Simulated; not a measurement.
# K4Cl4Br, a composed functional: a self-consistent calculation at fixed positions

Program: an electronic-structure code (development build), plane waves with its own PAW datasets. The cell is a crystal's, with a point defect. It was generated, and needn't be a real material.

## Input

Lengths are in Å, energies in eV and positions fractional. Keys for the starting density, mixing and convergence are left out.

```yaml
crystal:
  lattice:
    - [-3.439541, 3.33252, 6.758723]
    - [3.439017, -3.314078, 6.749241]
    - [3.417425, 3.301445, 0.004479]
  atoms:
    - { symbol: K, position: [0.007877, 0.009452, 0.98548] }
    - { symbol: K, position: [0.000879, 0.502114, 0.493755] }
    - { symbol: K, position: [0.494484, 0.005879, 0.515483] }
    - { symbol: K, position: [0.497669, 0.489649, 0.008722] }
    - { symbol: Cl, position: [0.253529, 0.247735, 0.990207] }
    - { symbol: Cl, position: [0.249494, 0.743892, 0.50675] }
    - { symbol: Cl, position: [0.750013, 0.257541, 0.493173] }
    - { symbol: Cl, position: [0.754375, 0.7449, 0.013348] }
    - { symbol: Br, position: [0.341552, 0.867122, 0.072828] }
kpoints:
  mp_grid: { grid: [3, 3, 4], shift: [0.5, 0.5, 0.0] }
magnetization:
  spin_polarized: false
scf:
  occupations: { method: fermi_dirac, width: 0.0316 }
  lower_state_search: "off"
hamiltonian:
  pseudopotentials: { kind: paw }
  xc: { exchange: { pbe: 0.84, slater: 0.16 }, correlation: vwn5 }
total_charge: 2
basis:
  ecutwfc: 420
```

## Result

- Free energy: -13369.2952 eV per cell, -1485.4772 eV per atom (its zero depends on the PAW datasets)
- Energy extrapolated to zero smearing: -13369.2600 eV per cell
- Valence electrons: 69
- k-points at the start of the run: 19
- Spin: not polarised

Electrons near each atom are the smooth valence density's integral over a sphere (radii in Å: K 1.40, Cl 1.28, Br 1.40). The spheres may overlap, only waves up to 11 Å⁻¹ are summed, and the values aren't ionic charges.

| Atom | Electrons |
|---|---|
| K 1 | 7.85 |
| K 2 | 7.77 |
| K 3 | 7.81 |
| K 4 | 7.79 |
| Cl 5 | 6.05 |
| Cl 6 | 6.02 |
| Cl 7 | 6.04 |
| Cl 8 | 6.02 |
| Br 9 | 5.88 |

Long-wave Fourier components of the smooth valence density, as its integral over the cell times exp(-iG·r), in electrons:

| h k l | d, Å | Re | Im |
|---|---|---|---|
| 1 0 0 | 7.811 | -3.24 | -5.67 |
| 0 1 0 | 7.796 | 3.40 | 3.13 |
| 1 1 0 | 6.754 | 1.29 | -5.68 |
| 1 -1 0 | 4.780 | -4.54 | -2.19 |
| 0 0 1 | 4.749 | 4.32 | -1.66 |
| 0 1 1 | 4.109 | 4.67 | 2.78 |
| 1 0 -1 | 4.107 | -1.68 | -4.52 |
| 2 1 0 | 4.077 | -3.61 | 0.12 |
| 1 2 0 | 4.070 | 3.07 | -3.88 |
| 1 0 1 | 4.010 | -2.47 | -2.31 |
| 0 1 -1 | 4.004 | 1.15 | 1.69 |
| 2 0 0 | 3.905 | 4.12 | 4.04 |
| 0 2 0 | 3.898 | 5.30 | 3.13 |
| 1 1 1 | 3.888 | 5.07 | -4.22 |

This state isn't known to be the ground state.
